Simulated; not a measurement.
# Mn4Sb8O24F, PBE: a self-consistent calculation at fixed positions

Program: an electronic-structure code (development build), plane waves with its own PAW datasets. The cell is a crystal's, with a point defect. It was generated, and needn't be a real material.

## Input

Lengths are in Å, energies in eV and positions fractional. Keys for the starting density, mixing and convergence are left out.

```yaml
crystal:
  lattice:
    - [5.247109, 0.03961, -0.065213]
    - [0.068617, 9.18575, 0.128426]
    - [-0.116805, 0.132807, 9.50672]
  atoms:
    - { symbol: Mn, position: [0.000382, 0.000723, 0.995042] }
    - { symbol: Mn, position: [0.002534, 0.998802, 0.497582] }
    - { symbol: Mn, position: [0.498049, 0.500439, 0.99126] }
    - { symbol: Mn, position: [0.505354, 0.509975, 0.503075] }
    - { symbol: Sb, position: [0.005975, 0.336496, 0.247395] }
    - { symbol: Sb, position: [0.989041, 0.333165, 0.748965] }
    - { symbol: Sb, position: [0.507341, 0.834623, 0.250615] }
    - { symbol: Sb, position: [0.509552, 0.832512, 0.746133] }
    - { symbol: Sb, position: [0.499274, 0.168565, 0.255868] }
    - { symbol: Sb, position: [0.493329, 0.168723, 0.747846] }
    - { symbol: Sb, position: [0.006791, 0.664986, 0.246844] }
    - { symbol: Sb, position: [0.001558, 0.667483, 0.749729] }
    - { symbol: O, position: [0.354962, 0.005395, 0.130736] }
    - { symbol: O, position: [0.362683, 0.001616, 0.628962] }
    - { symbol: O, position: [0.862304, 0.504053, 0.130548] }
    - { symbol: O, position: [0.850799, 0.504978, 0.629326] }
    - { symbol: O, position: [0.804204, 0.183682, 0.133892] }
    - { symbol: O, position: [0.815554, 0.184697, 0.630694] }
    - { symbol: O, position: [0.311831, 0.681043, 0.134089] }
    - { symbol: O, position: [0.333332, 0.680823, 0.635421] }
    - { symbol: O, position: [0.327538, 0.319161, 0.13439] }
    - { symbol: O, position: [0.325216, 0.316586, 0.63295] }
    - { symbol: O, position: [0.837143, 0.823044, 0.13397] }
    - { symbol: O, position: [0.819631, 0.829848, 0.633761] }
    - { symbol: O, position: [0.672072, 0.326372, 0.363048] }
    - { symbol: O, position: [0.678205, 0.316394, 0.861093] }
    - { symbol: O, position: [0.182937, 0.824842, 0.370551] }
    - { symbol: O, position: [0.17716, 0.82775, 0.865878] }
    - { symbol: O, position: [0.654215, 0.006208, 0.361676] }
    - { symbol: O, position: [0.641371, 0.998066, 0.868136] }
    - { symbol: O, position: [0.144914, 0.494837, 0.363058] }
    - { symbol: O, position: [0.143304, 0.499002, 0.865185] }
    - { symbol: O, position: [0.172179, 0.172952, 0.365111] }
    - { symbol: O, position: [0.179691, 0.173437, 0.863331] }
    - { symbol: O, position: [0.66797, 0.674423, 0.370686] }
    - { symbol: O, position: [0.683546, 0.685823, 0.861374] }
    - { symbol: F, position: [0.047585, 0.077897, 0.236567] }
kpoints:
  mp_grid: { grid: [4, 2, 2], shift: [0.5, 0.5, 0.5] }
magnetization:
  spin_polarized: false
scf:
  occupations: { method: cold, width: 0.0973 }
  lower_state_search: "off"
hamiltonian:
  pseudopotentials: { kind: paw }
  xc: pbe
basis:
  ecutwfc: 420
```

## Result

- Free energy: -81865.8792 eV per cell, -2212.5913 eV per atom (its zero depends on the PAW datasets)
- Energy extrapolated to zero smearing: -81865.8857 eV per cell
- Valence electrons: 331
- k-points at the start of the run: 8
- Spin: not polarised

Electrons near each atom are the smooth valence density's integral over a sphere (radii in Å: Mn 1.40, Sb 1.40, O 0.95, F 0.96). The spheres may overlap, only waves up to 11 Å⁻¹ are summed, and the values aren't ionic charges.

| Atom | Electrons |
|---|---|
| Mn 1 | 13.92 |
| Mn 2 | 13.95 |
| Mn 3 | 13.84 |
| Mn 4 | 13.97 |
| Sb 5 | 13.74 |
| Sb 6 | 13.71 |
| Sb 7 | 13.57 |
| Sb 8 | 13.90 |
| Sb 9 | 13.93 |
| Sb 10 | 13.89 |
| Sb 11 | 13.77 |
| Sb 12 | 13.67 |
| O 13 | 5.67 |
| O 14 | 5.70 |
| O 15 | 5.71 |
| O 16 | 5.69 |
| O 17 | 5.69 |
| O 18 | 5.69 |
| O 19 | 5.70 |
| O 20 | 5.69 |
| O 21 | 5.72 |
| O 22 | 5.72 |
| O 23 | 5.70 |
| O 24 | 5.73 |
| O 25 | 5.67 |
| O 26 | 5.73 |
| O 27 | 5.64 |
| O 28 | 5.64 |
| O 29 | 5.74 |
| O 30 | 5.68 |
| O 31 | 5.73 |
| O 32 | 5.70 |
| O 33 | 5.73 |
| O 34 | 5.71 |
| O 35 | 5.67 |
| O 36 | 5.76 |
| F 37 | 6.76 |

Long-wave Fourier components of the smooth valence density, as its integral over the cell times exp(-iG·r), in electrons:

| h k l | d, Å | Re | Im |
|---|---|---|---|
| 0 0 1 | 9.502 | -0.54 | -5.45 |
| 0 1 0 | 9.182 | 6.65 | -2.91 |
| 0 1 1 | 6.698 | -3.48 | -6.53 |
| 0 1 -1 | 6.512 | 4.02 | 4.97 |
| 1 0 0 | 5.245 | 5.13 | -0.96 |
| 0 0 2 | 4.751 | -61.8 | -0.36 |
| 1 0 -1 | 4.642 | 6.43 | 6.12 |
| 0 2 0 | 4.591 | -2.27 | -6.24 |
| 1 1 0 | 4.585 | -1.14 | -4.14 |
| 1 0 1 | 4.544 | -1.00 | -8.56 |
| 1 -1 0 | 4.524 | 0.94 | -0.09 |
| 0 1 2 | 4.269 | -4.35 | 4.64 |
| 0 2 1 | 4.180 | -4.92 | -3.38 |
| 0 1 -2 | 4.172 | -4.58 | 4.15 |

This state isn't known to be the ground state.
